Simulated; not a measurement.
# IYbBi2O4, a composed functional +U: a self-consistent calculation at fixed positions

Program: an electronic-structure code (development build), plane waves with its own PAW datasets. The cell is a slab in vacuum. It was generated, and needn't be a real material.

## Input

Lengths are in Å, energies in eV and positions fractional. Keys for the starting density, mixing and convergence are left out.

```yaml
crystal:
  lattice:
    - [9.785888, 0.0, 0.0]
    - [0.019753, -3.946604, 0.0]
    - [0.0, 0.0, 19.2786041]
  atoms:
    - { symbol: I, position: [0.505785, 0.018991, 0.55276672] }
    - { symbol: Yb, position: [0.984918, 0.027007, 0.55909671] }
    - { symbol: Bi, position: [0.759242, 0.494881, 0.44597289] }
    - { symbol: Bi, position: [0.232581, 0.496258, 0.44370279] }
    - { symbol: O, position: [0.857102, 0.003349, 0.44771623] }
    - { symbol: O, position: [0.848146, 0.487399, 0.54370297] }
    - { symbol: O, position: [0.151003, 0.981888, 0.44090329] }
    - { symbol: O, position: [0.137481, 0.514139, 0.55052379] }
kpoints:
  mp_grid: { grid: [2, 5, 1], shift: [0.5, 0.5, 0.0] }
magnetization:
  spin_polarized: true
scf:
  occupations: { method: cold, width: 0.0539 }
hamiltonian:
  pseudopotentials: { kind: paw }
  xc: { exchange: r2scan, correlation: pbesol }
  hubbard: { projectors: atomic, sites: [{ species: Yb, l: f, u_eff: 3.01 }] }
efield:
  axis: 3
  dipole_correction: true
  amplitude: 0.156
basis:
  ecutwfc: 500
```

## Result

- Free energy: -48485.9505 eV per cell, -6060.7438 eV per atom (its zero depends on the PAW datasets)
- Energy extrapolated to zero smearing: -48485.9498 eV per cell
- Valence electrons: 95
- k-points at the start of the run: 5
- Spin: collinear
- Total spin moment of the cell: about 1.0 μB

Electrons near each atom are the smooth valence density's integral over a sphere (radii in Å: I 1.40, Yb 1.40, Bi 1.40, O 0.95). The spheres may overlap, only waves up to 11 Å⁻¹ are summed, and the values aren't ionic charges. The spin moments are the program's own, from other spheres that don't overlap.

| Atom | Electrons | Spin moment, μB |
|---|---|---|
| I 1 | 15.02 | 0.17 |
| Yb 2 | 21.71 | 0.75 |
| Bi 3 | 12.73 | 0.00 |
| Bi 4 | 12.69 | 0.00 |
| O 5 | 5.68 | 0.01 |
| O 6 | 5.69 | 0.03 |
| O 7 | 5.69 | 0.00 |
| O 8 | 5.59 | 0.04 |

Eigenvalues of the Hubbard occupation matrices (spin up; spin down):

- Yb 2 4f: 1.00 1.00 1.00 1.00 1.00 1.00 1.00; 0.27 1.00 1.00 1.00 1.00 1.00 1.00

Long-wave Fourier components of the smooth valence density, as its integral over the cell times exp(-iG·r), in electrons:

| h k l | d, Å | Re | Im |
|---|---|---|---|
| 0 0 1 | 19.279 | -88.3 | 3.48 |
| 1 0 0 | 9.786 | 23.1 | 2.89 |
| 0 0 2 | 9.639 | 69.7 | -6.66 |
| 1 0 1 | 8.726 | -22.7 | -1.26 |
| 1 0 -1 | 8.726 | -20.2 | -4.50 |
| 1 0 2 | 6.867 | 19.1 | -0.26 |
| 1 0 -2 | 6.867 | 14.7 | 5.94 |
| 0 0 3 | 6.426 | -43.6 | 9.21 |
| 1 0 3 | 5.372 | -12.8 | 1.55 |
| 1 0 -3 | 5.372 | -7.47 | -6.93 |
| 2 0 0 | 4.893 | 5.42 | 1.48 |
| 0 0 4 | 4.820 | 15.2 | -10.8 |
| 2 0 1 | 4.742 | -6.30 | 17.4 |
| 2 0 -1 | 4.742 | -3.78 | -20.5 |

This state isn't known to be the ground state.
